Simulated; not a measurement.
# TbRh, r2SCAN: a self-consistent calculation at fixed positions

Program: an electronic-structure code (development build), plane waves with its own PAW datasets. The cell is a slab in vacuum. It was generated, and needn't be a real material.

## Input

Lengths are in Å, energies in eV and positions fractional. Keys for the starting density, mixing and convergence are left out.

```yaml
crystal:
  lattice:
    - [3.393822, 0.0, 0.0]
    - [-0.051501, 3.522164, 0.0]
    - [0.0, 0.0, 18.86487871]
  atoms:
    - { symbol: Tb, position: [0.506387, 0.503869, 0.45057274] }
    - { symbol: Rh, position: [0.994285, 0.992757, 0.54942727] }
kpoints:
  mp_grid: { grid: [5, 5, 1], shift: [0.0, 0.5, 0.0] }
magnetization:
  spin_polarized: false
scf:
  occupations: { method: fermi_dirac }
hamiltonian:
  pseudopotentials: { kind: paw }
  xc: r2scan
efield:
  axis: 3
  dipole_correction: true
basis:
  ecutwfc: 500
```

## Result

- Free energy: -16364.8636 eV per cell, -8182.4318 eV per atom (its zero depends on the PAW datasets)
- Energy extrapolated to zero smearing: -16364.7687 eV per cell
- Valence electrons: 36
- k-points at the start of the run: 13
- Spin: not polarised

Electrons near each atom are the smooth valence density's integral over a sphere (radii in Å: Tb 1.40, Rh 1.40). The spheres may overlap, only waves up to 11 Å⁻¹ are summed, and the values aren't ionic charges.

| Atom | Electrons |
|---|---|
| Tb 1 | 16.77 |
| Rh 2 | 15.91 |

Long-wave Fourier components of the smooth valence density, as its integral over the cell times exp(-iG·r), in electrons:

| h k l | d, Å | Re | Im |
|---|---|---|---|
| 0 0 1 | 18.865 | -33.8 | -0.55 |
| 0 0 2 | 9.432 | 27.7 | 0.88 |
| 0 0 3 | 6.288 | -19.1 | -0.98 |
| 0 0 4 | 4.716 | 9.69 | 0.97 |
| 0 0 5 | 3.773 | -0.83 | -0.95 |
| 0 1 0 | 3.522 | -0.80 | 0.86 |
| 0 1 1 | 3.462 | 0.69 | 6.61 |
| 0 1 -1 | 3.462 | 0.83 | -8.23 |
| 1 0 0 | 3.393 | -0.77 | 0.93 |
| 1 0 1 | 3.340 | 0.76 | 6.38 |
| 1 0 -1 | 3.340 | 0.71 | -8.13 |
| 0 1 2 | 3.300 | -0.50 | -13.1 |
| 0 1 -2 | 3.300 | -0.76 | 14.4 |
| 1 0 2 | 3.193 | -0.66 | -12.7 |

This state isn't known to be the ground state.
